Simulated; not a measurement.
# La2Se4V2O2, a composed functional: a self-consistent calculation at fixed positions

Program: an electronic-structure code (development build), plane waves with its own PAW datasets. The cell is a slab in vacuum. It was generated, and needn't be a real material.

## Input

Lengths are in Å, energies in eV and positions fractional. Keys for the starting density, mixing and convergence are left out.

```yaml
crystal:
  lattice:
    - [8.42631, 0.0, 0.0]
    - [0.014562, 3.872903, 0.0]
    - [0.0, 0.0, 21.7902493]
  atoms:
    - { symbol: La, position: [0.814908, 0.111054, 0.44345234] }
    - { symbol: La, position: [0.190308, 0.563614, 0.45557051] }
    - { symbol: Se, position: [0.777857, 0.581409, 0.56005899] }
    - { symbol: Se, position: [0.1817, 0.560951, 0.60991727] }
    - { symbol: Se, position: [0.543031, 0.57896, 0.39008273] }
    - { symbol: Se, position: [0.459758, 0.047448, 0.50340386] }
    - { symbol: V, position: [0.006181, 0.093362, 0.58482603], spin: 2.0 }
    - { symbol: V, position: [0.498973, 0.608427, 0.58054132], spin: 4.0 }
    - { symbol: O, position: [0.933592, 0.619226, 0.39635011] }
    - { symbol: O, position: [0.053254, 0.114127, 0.49131406] }
kpoints:
  mp_grid: { grid: [2, 5, 1], shift: [0.0, 0.0, 0.0] }
magnetization:
  spin_polarized: true
scf:
  occupations: { method: fermi_dirac }
  lower_state_search: "off"
hamiltonian:
  pseudopotentials: { kind: paw }
  xc: { exchange: r2scan, correlation: pbesol }
efield:
  axis: 3
  dipole_correction: true
basis:
  ecutwfc: 500
```

## Result

- Free energy: -41478.8597 eV per cell, -4147.8860 eV per atom (its zero depends on the PAW datasets)
- Valence electrons: 124
- Spin: collinear
- Total spin moment of the cell: about 6.0 μB

Electrons near each atom are the smooth valence density's integral over a sphere (radii in Å: La 1.40, Se 1.40, V 1.40, O 0.95). The spheres may overlap, only waves up to 11 Å⁻¹ are summed, and the values aren't ionic charges. The spin moments are the program's own, from other spheres that don't overlap.

| Atom | Electrons | Spin moment, μB |
|---|---|---|
| La 1 | 8.24 | 0.01 |
| La 2 | 8.18 | 0.01 |
| Se 3 | 15.22 | -0.06 |
| Se 4 | 15.17 | -0.09 |
| Se 5 | 14.85 | 0.62 |
| Se 6 | 15.18 | -0.01 |
| V 7 | 11.95 | 1.95 |
| V 8 | 11.91 | 2.27 |
| O 9 | 5.63 | 0.00 |
| O 10 | 5.80 | 0.00 |

Long-wave Fourier components of the smooth valence density, as its integral over the cell times exp(-iG·r), in electrons:

| h k l | d, Å | Re | Im |
|---|---|---|---|
| 0 0 1 | 21.790 | -108 | 8.25 |
| 0 0 2 | 10.895 | 68.6 | -14.5 |
| 1 0 0 | 8.426 | -2.25 | 1.26 |
| 1 0 1 | 7.859 | 10.5 | 6.64 |
| 1 0 -1 | 7.859 | -6.01 | -10.3 |
| 0 0 3 | 7.263 | -21.0 | 17.4 |
| 1 0 2 | 6.665 | -13.3 | -9.00 |
| 1 0 -2 | 6.665 | 8.43 | 14.8 |
| 1 0 3 | 5.502 | 8.75 | 5.32 |
| 1 0 -3 | 5.502 | -2.31 | -10.8 |
| 0 0 4 | 5.448 | -16.7 | -16.2 |
| 1 0 4 | 4.575 | 0.54 | 1.20 |
| 1 0 -4 | 4.575 | -10.2 | -0.82 |
| 0 0 5 | 4.358 | 33.8 | 11.2 |

This state isn't known to be the ground state.
